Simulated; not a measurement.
# Pd3, a composed functional: a self-consistent calculation at fixed positions

Program: an electronic-structure code (development build), plane waves with its own PAW datasets. The cell is a crystal's, with a point defect. It was generated, and needn't be a real material.

## Input

Lengths are in Å, energies in eV and positions fractional. Keys for the starting density, mixing and convergence are left out.

```yaml
crystal:
  lattice:
    - [4.166134, -0.03329, 0.043042]
    - [-0.03329, 4.131638, -0.090238]
    - [0.043042, -0.090238, 4.099277]
  atoms:
    - { symbol: Pd, position: [0.996676, 0.49569, 0.477947] }
    - { symbol: Pd, position: [0.485582, 0.991287, 0.507368] }
    - { symbol: Pd, position: [0.508398, 0.491061, 0.968802] }
kpoints:
  mp_grid: { grid: [4, 4, 5], shift: [0.5, 0.0, 0.0] }
magnetization:
  spin_polarized: false
scf:
  occupations: { method: gaussian, width: 0.013 }
  lower_state_search: "off"
hamiltonian:
  pseudopotentials: { kind: paw }
  xc: { exchange: r2scan, correlation: pbe }
basis:
  ecutwfc: 500
```

## Result

- Free energy: -20953.0295 eV per cell, -6984.3432 eV per atom (its zero depends on the PAW datasets)
- Energy extrapolated to zero smearing: -20953.0293 eV per cell
- Valence electrons: 54
- k-points at the start of the run: 40
- Spin: not polarised

Electrons near each atom are the smooth valence density's integral over a sphere (radii in Å: Pd 1.40). The spheres may overlap, only waves up to 11 Å⁻¹ are summed, and the values aren't ionic charges.

| Atom | Electrons |
|---|---|
| Pd 1 | 16.98 |
| Pd 2 | 16.99 |
| Pd 3 | 16.99 |

Long-wave Fourier components of the smooth valence density, as its integral over the cell times exp(-iG·r), in electrons:

| h k l | d, Å | Re | Im |
|---|---|---|---|
| 1 0 0 | 4.165 | -14.0 | -0.24 |
| 0 1 0 | 4.128 | -14.1 | -0.40 |
| 0 0 1 | 4.096 | -14.1 | 1.47 |
| 0 1 -1 | 2.973 | -11.4 | -0.83 |
| 1 -1 0 | 2.955 | -11.5 | -1.59 |
| 1 0 1 | 2.950 | -11.2 | -2.97 |
| 1 1 0 | 2.910 | -11.2 | -2.15 |
| 1 0 -1 | 2.891 | -10.9 | 5.66 |
| 0 1 1 | 2.846 | -10.9 | -1.05 |
| 1 -1 1 | 2.450 | 28.8 | 2.01 |
| 1 1 -1 | 2.391 | 27.8 | -0.86 |
| 1 1 1 | 2.354 | 27.3 | 4.46 |
| 1 -1 -1 | 2.346 | 27.1 | -3.34 |
| 2 0 0 | 2.083 | 23.6 | 0.93 |

This state isn't known to be the ground state.
